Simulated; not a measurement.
# Ba3Ge2Al2, a composed functional: a self-consistent calculation at fixed positions

Program: an electronic-structure code (development build), plane waves with its own PAW datasets. The cell is a known structure type with other elements put in, then strained and with its atoms displaced. It was generated, and needn't be a real material.

## Input

Lengths are in Å, energies in eV and positions fractional. Keys for the starting density, mixing and convergence are left out.

```yaml
crystal:
  lattice:
    - [-0.079811, -0.226689, 5.096107]
    - [4.274977, -0.195091, -0.066035]
    - [1.72331, 9.902006, -3.01763]
  atoms:
    - { symbol: Ba, position: [0.006511, 0.504886, 0.009937] }
    - { symbol: Ge, position: [0.398178, 0.639649, 0.732108] }
    - { symbol: Ge, position: [0.617991, 0.36948, 0.265951] }
    - { symbol: Al, position: [0.466395, 0.058819, 0.880108] }
    - { symbol: Al, position: [0.534491, 0.892885, 0.119949] }
    - { symbol: Ba, position: [0.146445, 0.841969, 0.353417] }
    - { symbol: Ba, position: [0.828792, 0.197491, 0.633028] }
kpoints:
  mp_grid: { grid: [2, 3, 1], shift: [0, 0, 0] }
magnetization:
  spin_polarized: false
scf:
  occupations: { method: fermi_dirac }
hamiltonian:
  pseudopotentials: { kind: paw }
  xc:
    exchange: pbe
    correlation: pbe
    exx: { coeff: 0.435, omega: 0.264 }
basis:
  ecutwfc: 420
```

## Result

The hybrid ran on the mesh above. Its free energy and density were then corrected to a 4×4×2 mesh, by adding the change that a PBE run showed between the two meshes.

- Free energy: -27546.2700 eV per cell, -3935.1814 eV per atom (its zero depends on the PAW datasets)
- Valence electrons: 64
- k-points at the start of the run: 4
- Spin: not polarised

Electrons near each atom are the smooth valence density's integral over a sphere (radii in Å: Ba 1.40, Ge 1.40, Al 1.40). The spheres may overlap, only waves up to 11 Å⁻¹ are summed, and the values aren't ionic charges.

| Atom | Electrons |
|---|---|
| Ba 1 | 7.40 |
| Ge 2 | 12.93 |
| Ge 3 | 12.97 |
| Al 4 | 2.13 |
| Al 5 | 2.19 |
| Ba 6 | 7.37 |
| Ba 7 | 7.35 |

Long-wave Fourier components of the smooth valence density, as its integral over the cell times exp(-iG·r), in electrons:

| h k l | d, Å | Re | Im |
|---|---|---|---|
| 0 0 1 | 9.825 | -1.40 | -1.06 |
| 1 0 -1 | 5.029 | -6.01 | 1.06 |
| 0 0 2 | 4.912 | -19.5 | -1.29 |
| 1 0 0 | 4.812 | -8.69 | 1.22 |
| 0 1 0 | 4.246 | -13.7 | 0.38 |
| 1 0 -2 | 4.202 | 15.0 | -0.78 |
| 0 1 1 | 4.084 | -13.8 | 0.87 |
| 1 0 1 | 3.848 | 9.76 | -2.38 |
| 0 1 -1 | 3.734 | 4.86 | 0.87 |
| 0 1 2 | 3.427 | 5.53 | 0.81 |
| 1 -1 -1 | 3.325 | 22.8 | 0.71 |
| 0 0 3 | 3.275 | 16.6 | 0.24 |
| 1 0 -3 | 3.254 | 18.7 | -0.28 |
| 1 1 0 | 3.205 | 22.4 | -1.88 |

This state isn't known to be the ground state.
